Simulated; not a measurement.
# ErRh2, LDA: a self-consistent calculation at fixed positions

Program: an electronic-structure code (development build), plane waves with its own PAW datasets. The cell is a known structure type with other elements put in, then strained and with its atoms displaced. It was generated, and needn't be a real material.

## Input

Lengths are in Å, energies in eV and positions fractional. Keys for the starting density, mixing and convergence are left out.

```yaml
crystal:
  lattice:
    - [1.999327, 3.654136, -0.04705]
    - [-2.284326, 3.818681, -0.011406]
    - [-0.024716, -0.023403, 3.109996]
  atoms:
    - { symbol: Er, position: [0.961417, 0.939497, 0.988047] }
    - { symbol: Rh, position: [0.344986, 0.30641, 0.57085] }
    - { symbol: Rh, position: [0.670378, 0.645777, 0.476577] }
kpoints:
  mp_grid: { grid: [5, 5, 6], shift: [0.5, 0.5, 0.5] }
magnetization:
  spin_polarized: false
scf:
  occupations: { method: fermi_dirac, width: 0.016 }
  lower_state_search: "off"
hamiltonian:
  pseudopotentials: { kind: paw }
  xc: lda
basis:
  ecutwfc: 420
```

## Result

- Free energy: -24419.3499 eV per cell, -8139.7833 eV per atom (its zero depends on the PAW datasets)
- Energy extrapolated to zero smearing: -24419.3402 eV per cell
- Valence electrons: 56
- k-points at the start of the run: 75
- Spin: not polarised

Electrons near each atom are the smooth valence density's integral over a sphere (radii in Å: Er 1.40, Rh 1.40). The spheres may overlap, only waves up to 11 Å⁻¹ are summed, and the values aren't ionic charges.

| Atom | Electrons |
|---|---|
| Er 1 | 20.41 |
| Rh 2 | 16.51 |
| Rh 3 | 16.50 |

Long-wave Fourier components of the smooth valence density, as the integral over the cell of the density times exp(-iG·r), in electrons:

| h k l | d, Å | Re | Im |
|---|---|---|---|
| 0 1 0 | 3.837 | 3.39 | 4.38 |
| 1 1 0 | 3.728 | 1.08 | 8.38 |
| 1 0 0 | 3.591 | 2.96 | 4.52 |
| 0 0 1 | 3.109 | -5.95 | 4.26 |
| 0 1 1 | 2.424 | 23.5 | 5.44 |
| 0 1 -1 | 2.408 | 15.1 | 4.73 |
| 1 1 -1 | 2.407 | 22.6 | 9.47 |
| 1 0 -1 | 2.377 | 16.2 | 2.45 |
| 1 1 1 | 2.369 | 13.0 | 7.61 |
| 1 0 1 | 2.325 | 23.3 | 1.30 |
| 1 2 0 | 2.224 | 21.1 | 13.4 |
| 1 -1 0 | 2.137 | 25.2 | -4.40 |
| 2 1 0 | 2.080 | 21.0 | 8.81 |
| 0 2 0 | 1.918 | 0.71 | 4.73 |

This state isn't known to be the ground state. Spin polarisation was switched off, and a magnetic state may lie much lower.
